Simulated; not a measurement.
# Lu, r2SCAN: a self-consistent calculation at fixed positions

Program: an electronic-structure code (development build), plane waves with its own PAW datasets. The system is an isolated atom, molecule or cluster in a periodic box.

## Input

Lengths are in Å, energies in eV and positions fractional. Keys for the starting density, mixing and convergence are left out.

```yaml
crystal:
  lattice:
    - [11.961794, 0.0, 0.0]
    - [0.0, 9.914658, 0.0]
    - [0.0, 0.0, 11.275954]
  atoms:
    - { symbol: Lu, position: [0.503099, 0.097878, 0.389158] }
kpoints:
  mp_grid: { grid: [1, 1, 1], shift: [0.0, 0.0, 0.0] }
magnetization:
  spin_polarized: false
scf:
  occupations: { method: fermi_dirac }
  lower_state_search: "off"
hamiltonian:
  pseudopotentials: { kind: paw }
  xc: r2scan
basis:
  ecutwfc: 500
```

## Result

- Free energy: -14738.9607 eV per cell, -14738.9607 eV per atom (its zero depends on the PAW datasets)
- Energy extrapolated to zero smearing: -14738.7959 eV per cell
- Valence electrons: 25
- k-points at the start of the run: 1
- Spin: not polarised

Electrons near each atom are the smooth valence density's integral over a sphere (radii in Å: Lu 1.40). The spheres may overlap, only waves up to 11 Å⁻¹ are summed, and the values aren't ionic charges.

| Atom | Electrons |
|---|---|
| Lu 1 | 22.69 |

Long-wave Fourier components of the smooth valence density, as its integral over the cell times exp(-iG·r), in electrons:

| h k l | d, Å | Re | Im |
|---|---|---|---|
| 1 0 0 | 11.962 | -24.1 | 0.47 |
| 0 0 1 | 11.276 | -18.5 | -15.4 |
| 0 1 0 | 9.915 | 19.4 | -13.7 |
| 1 0 1 | 8.205 | 18.2 | 14.6 |
| 1 0 -1 | 8.205 | 17.6 | -15.3 |
| 1 1 0 | 7.633 | -18.6 | 13.7 |
| 1 -1 0 | 7.633 | -19.1 | -12.9 |
| 0 1 1 | 7.446 | -22.9 | -1.87 |
| 0 1 -1 | 7.446 | -5.89 | 22.2 |
| 1 1 1 | 6.321 | 22.3 | 1.38 |
| 1 1 -1 | 6.321 | 5.31 | -21.7 |
| 1 -1 1 | 6.321 | 6.15 | 21.5 |
| 1 -1 -1 | 6.321 | 22.2 | -2.25 |
| 2 0 0 | 5.981 | 22.1 | -0.86 |

This state isn't known to be the ground state.
